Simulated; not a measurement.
# H2Nb2V2O8, PBE +U: a self-consistent calculation at fixed positions

Program: an electronic-structure code (development build), plane waves with its own PAW datasets. The cell is a known structure type with other elements put in, then strained and with its atoms displaced. It was generated, and needn't be a real material.

## Input

Lengths are in Å, energies in eV and positions fractional. Keys for the starting density, mixing and convergence are left out.

```yaml
crystal:
  lattice:
    - [2.81429, 4.230343, 0.008801]
    - [2.785322, -4.211242, -0.015613]
    - [0.00752, -0.017771, -6.136063]
  atoms:
    - { symbol: H, position: [0.660151, 0.315449, 0.748676] }
    - { symbol: H, position: [0.316096, 0.677279, 0.27023] }
    - { symbol: Nb, position: [0.986132, 0.00738, 0.990838], spin: 1.0 }
    - { symbol: Nb, position: [0.990364, 0.983458, 0.49719], spin: -1.0 }
    - { symbol: V, position: [0.357201, 0.636521, 0.746801], spin: 2.0 }
    - { symbol: V, position: [0.630306, 0.339276, 0.257248], spin: -2.0 }
    - { symbol: O, position: [0.712276, 0.771918, 0.728238] }
    - { symbol: O, position: [0.275605, 0.249554, 0.234472] }
    - { symbol: O, position: [0.772181, 0.72217, 0.237929] }
    - { symbol: O, position: [0.245112, 0.276559, 0.727446] }
    - { symbol: O, position: [0.272344, 0.753334, 0.976398] }
    - { symbol: O, position: [0.744767, 0.255928, 0.479411] }
    - { symbol: O, position: [0.745748, 0.25168, 0.027516] }
    - { symbol: O, position: [0.260566, 0.744412, 0.520234] }
kpoints:
  mp_grid: { grid: [4, 4, 3], shift: [0.0, 0.5, 0.5] }
magnetization:
  spin_polarized: true
scf:
  occupations: { method: methfessel_paxton, width: 0.0106 }
hamiltonian:
  pseudopotentials: { kind: paw }
  xc: pbe
  hubbard:
    projectors: all-electron-ortho-atomic
    sites: [{ species: V, l: d, u_eff: 6.93 }]
basis:
  ecutwfc: 420
```

## Result

- Free energy: -19487.2600 eV per cell, -1391.9471 eV per atom (its zero depends on the PAW datasets)
- Energy extrapolated to zero smearing: -19487.2600 eV per cell
- Valence electrons: 102
- k-points at the start of the run: 24
- Spin: collinear
- Total spin moment of the cell: about -2.5 μB

Electrons near each atom are the smooth valence density's integral over a sphere (radii in Å: H 0.66, Nb 1.40, V 1.40, O 0.95). The spheres may overlap, only waves up to 11 Å⁻¹ are summed, and the values aren't ionic charges. The spin moments are the program's own, from other spheres that don't overlap.

| Atom | Electrons | Spin moment, μB |
|---|---|---|
| H 1 | 0.42 | -0.21 |
| H 2 | 0.41 | -0.08 |
| Nb 3 | 11.45 | -0.39 |
| Nb 4 | 11.55 | -0.29 |
| V 5 | 15.63 | 0.56 |
| V 6 | 15.46 | -1.02 |
| O 7 | 5.93 | -0.04 |
| O 8 | 5.85 | 0.03 |
| O 9 | 5.82 | 0.02 |
| O 10 | 5.87 | -0.03 |
| O 11 | 5.78 | -0.03 |
| O 12 | 5.86 | 0.07 |
| O 13 | 5.81 | 0.09 |
| O 14 | 5.83 | -0.03 |

Long-wave Fourier components of the smooth valence density, as its integral over the cell times exp(-iG·r), in electrons:

| h k l | d, Å | Re | Im |
|---|---|---|---|
| 0 0 1 | 6.136 | -1.47 | 0.17 |
| 1 0 0 | 4.681 | 2.04 | 0.81 |
| 0 1 0 | 4.652 | 4.55 | -0.55 |
| 1 -1 0 | 4.221 | 11.8 | 1.92 |
| 1 0 -1 | 3.724 | -15.9 | 0.23 |
| 1 0 1 | 3.720 | 16.2 | -0.16 |
| 0 1 1 | 3.716 | -16.0 | -1.10 |
| 0 1 -1 | 3.697 | 17.5 | -1.12 |
| 1 -1 -1 | 3.487 | 21.5 | 0.28 |
| 1 -1 1 | 3.468 | -22.1 | 2.14 |
| 0 0 2 | 3.068 | -4.46 | -2.76 |
| 1 1 0 | 2.800 | 28.8 | 3.10 |
| 1 0 -2 | 2.567 | 21.4 | 0.52 |
| 0 1 2 | 2.567 | 20.7 | 1.86 |

This state isn't known to be the ground state.
